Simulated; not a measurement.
# Cl8Li6Co, a composed functional: a self-consistent calculation at fixed positions

Program: an electronic-structure code (development build), plane waves with its own PAW datasets. The cell is strained, with displaced atoms. It was generated, and needn't be a real material.

## Input

Lengths are in Å, energies in eV and positions fractional. Keys for the starting density, mixing and convergence are left out.

```yaml
crystal:
  lattice:
    - [-0.058457, 5.28251, 5.146487]
    - [5.14091, 0.033404, 5.054626]
    - [5.134527, 5.184266, 0.039787]
  atoms:
    - { symbol: Cl, position: [0.771015, 0.241957, 0.239504] }
    - { symbol: Cl, position: [0.243084, 0.765873, 0.240253] }
    - { symbol: Cl, position: [0.239711, 0.76135, 0.763863] }
    - { symbol: Cl, position: [0.766687, 0.2072, 0.772373] }
    - { symbol: Cl, position: [0.228766, 0.247906, 0.758871] }
    - { symbol: Cl, position: [0.766138, 0.724786, 0.260325] }
    - { symbol: Cl, position: [0.271384, 0.249844, 0.220854] }
    - { symbol: Cl, position: [0.744679, 0.748231, 0.773091] }
    - { symbol: Li, position: [0.528253, 0.990219, 0.016475] }
    - { symbol: Li, position: [0.504349, 0.019772, 0.48074] }
    - { symbol: Li, position: [0.998786, 0.497208, 0.53205] }
    - { symbol: Li, position: [0.01624, 0.513479, 0.99973] }
    - { symbol: Li, position: [0.519553, 0.48755, 0.984255] }
    - { symbol: Li, position: [0.010952, 0.99041, 0.499061] }
    - { symbol: Co, position: [0.984858, 0.995123, 0.002078] }
kpoints:
  mp_grid: { grid: [3, 3, 3], shift: [0.5, 0.0, 0.0] }
magnetization:
  spin_polarized: false
scf:
  occupations: { method: fermi_dirac }
  lower_state_search: "off"
hamiltonian:
  pseudopotentials: { kind: paw }
  xc: { exchange: pbe, correlation: pbe }
basis:
  ecutwfc: 420
```

## Result

- Free energy: -15012.7059 eV per cell, -1000.8471 eV per atom (its zero depends on the PAW datasets)
- Energy extrapolated to zero smearing: -15012.6053 eV per cell
- Valence electrons: 91
- k-points at the start of the run: 14
- Spin: not polarised

Electrons near each atom are the smooth valence density's integral over a sphere (radii in Å: Cl 1.28, Li 1.40, Co 1.39). The spheres may overlap, only waves up to 11 Å⁻¹ are summed, and the values aren't ionic charges.

| Atom | Electrons |
|---|---|
| Cl 1 | 6.23 |
| Cl 2 | 6.21 |
| Cl 3 | 6.25 |
| Cl 4 | 6.28 |
| Cl 5 | 6.22 |
| Cl 6 | 6.23 |
| Cl 7 | 6.27 |
| Cl 8 | 6.27 |
| Li 9 | 2.79 |
| Li 10 | 2.54 |
| Li 11 | 2.62 |
| Li 12 | 2.74 |
| Li 13 | 2.63 |
| Li 14 | 2.64 |
| Co 15 | 16.24 |

Long-wave Fourier components of the smooth valence density, as its integral over the cell times exp(-iG·r), in electrons:

| h k l | d, Å | Re | Im |
|---|---|---|---|
| 1 0 0 | 6.047 | 17.9 | 1.83 |
| 1 1 1 | 5.957 | 15.4 | 2.29 |
| 0 1 0 | 5.904 | 17.4 | 0.56 |
| 0 0 1 | 5.896 | 19.5 | -0.08 |
| 1 0 1 | 5.215 | 10.6 | 2.70 |
| 0 1 1 | 5.167 | 10.5 | 0.10 |
| 1 1 0 | 5.079 | 10.3 | 2.26 |
| 1 -1 0 | 3.693 | 9.95 | 0.63 |
| 2 1 1 | 3.686 | 9.41 | 0.83 |
| 1 1 2 | 3.648 | 9.71 | 3.89 |
| 1 0 -1 | 3.640 | 9.57 | 0.30 |
| 1 2 1 | 3.604 | 9.36 | 1.48 |
| 0 1 -1 | 3.593 | 10.0 | -0.46 |
| 2 0 1 | 3.171 | 13.3 | 1.33 |

This state isn't known to be the ground state.
